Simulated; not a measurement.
# NiP, r2SCAN: a self-consistent calculation at fixed positions

Program: an electronic-structure code (development build), plane waves with its own PAW datasets. The cell is a known structure type with other elements put in, at an estimated volume. It was generated, and needn't be a real material.

## Input

Lengths are in Å, energies in eV and positions fractional. Keys for the starting density, mixing and convergence are left out.

```yaml
crystal:
  lattice:
    - [0.0, 2.67768494, 2.67768494]
    - [2.67768494, 0.0, 2.67768494]
    - [2.67768494, 2.67768494, 0.0]
  atoms:
    - { symbol: Ni, position: [0.0, 0.0, 0.0] }
    - { symbol: P, position: [0.25, 0.25, 0.25] }
kpoints:
  mp_grid: { grid: [6, 6, 6], shift: [0.0, 0.0, 0.0] }
magnetization:
  spin_polarized: false
scf:
  occupations: { method: fermi_dirac, width: 0.0117 }
hamiltonian:
  pseudopotentials: { kind: paw }
  xc: r2scan
basis:
  ecutwfc: 500
```

## Result

- Free energy: -6604.3047 eV per cell, -3302.1523 eV per atom (its zero depends on the PAW datasets)
- Energy extrapolated to zero smearing: -6604.3042 eV per cell
- Valence electrons: 23
- k-points at the start of the run: 16
- Spin: not polarised

Electrons near each atom are the smooth valence density's integral over a sphere (radii in Å: Ni 1.38, P 1.39). The spheres may overlap, only waves up to 11 Å⁻¹ are summed, and the values aren't ionic charges.

| Atom | Electrons |
|---|---|
| Ni 1 | 17.68 |
| P 2 | 4.41 |

Long-wave Fourier components of the smooth valence density, as its integral over the cell times exp(-iG·r), in electrons:

| h k l | d, Å | Re | Im |
|---|---|---|---|
| 0 0 1 | 3.092 | 13.8 | -1.81 |
| 0 1 0 | 3.092 | 13.8 | -1.81 |
| 1 0 0 | 3.092 | 13.8 | -1.81 |
| 1 1 1 | 3.092 | 13.8 | 1.81 |
| 0 1 1 | 2.678 | 11.5 | 0.00 |
| 1 0 1 | 2.678 | 11.5 | 0.00 |
| 1 1 0 | 2.678 | 11.5 | 0.00 |
| 0 1 -1 | 1.893 | 10.2 | 0.00 |
| 1 0 -1 | 1.893 | 10.2 | 0.00 |
| 1 1 2 | 1.893 | 10.2 | 0.00 |
| 1 2 1 | 1.893 | 10.2 | 0.00 |
| 1 -1 0 | 1.893 | 10.2 | 0.00 |
| 2 1 1 | 1.893 | 10.2 | 0.00 |
| 0 1 2 | 1.615 | 8.51 | -0.16 |

This state isn't known to be the ground state.
